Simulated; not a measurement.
# H2S, r2SCAN: a self-consistent calculation at fixed positions

Program: an electronic-structure code (development build), plane waves with its own PAW datasets. The cell is strained, with displaced atoms. It was generated, and needn't be a real material.

## Input

Lengths are in Å, energies in eV and positions fractional. Keys for the starting density, mixing and convergence are left out.

```yaml
crystal:
  lattice:
    - [0.01363, 2.900122, 2.89754]
    - [2.854221, 0.055787, 2.855383]
    - [2.89439, 2.898134, 0.015618]
  atoms:
    - { symbol: H, position: [0.251644, 0.244979, 0.254858] }
    - { symbol: H, position: [0.758304, 0.742291, 0.763243] }
    - { symbol: S, position: [0.005378, 0.001682, 0.006404] }
kpoints:
  mp_grid: { grid: [5, 6, 5], shift: [0.5, 0.5, 0.5] }
magnetization:
  spin_polarized: false
scf:
  occupations: { method: fermi_dirac }
  lower_state_search: "off"
hamiltonian:
  pseudopotentials: { kind: paw }
  xc: r2scan
basis:
  ecutwfc: 500
```

## Result

- Free energy: -932.9701 eV per cell, -310.9900 eV per atom (its zero depends on the PAW datasets)
- Energy extrapolated to zero smearing: -932.9631 eV per cell
- Valence electrons: 8
- k-points at the start of the run: 75
- Spin: not polarised

Electrons near each atom are the smooth valence density's integral over a sphere (radii in Å: H 0.66, S 1.32). The spheres may overlap, only waves up to 11 Å⁻¹ are summed, and the values aren't ionic charges.

| Atom | Electrons |
|---|---|
| H 1 | 0.37 |
| H 2 | 0.37 |
| S 3 | 4.82 |

Long-wave Fourier components of the smooth valence density, as the integral over the cell of the density times exp(-iG·r), in electrons:

| h k l | d, Å | Re | Im |
|---|---|---|---|
| 1 1 1 | 3.345 | 2.91 | -0.25 |
| 1 0 0 | 3.324 | 2.94 | -0.10 |
| 0 0 1 | 3.321 | 2.95 | -0.12 |
| 0 1 0 | 3.260 | 2.83 | -0.03 |
| 1 0 1 | 2.870 | 1.35 | -0.08 |
| 1 1 0 | 2.868 | 1.33 | -0.12 |
| 0 1 1 | 2.867 | 1.33 | -0.11 |
| 2 1 1 | 2.050 | 1.39 | -0.14 |
| 1 1 2 | 2.048 | 1.38 | -0.16 |
| 1 0 -1 | 2.037 | 1.34 | 0.02 |
| 1 2 1 | 2.018 | 1.32 | -0.07 |
| 1 -1 0 | 2.010 | 1.29 | -0.06 |
| 0 1 -1 | 2.009 | 1.29 | 0.08 |
| 2 1 2 | 1.748 | 0.37 | -0.05 |

This state isn't known to be the ground state.
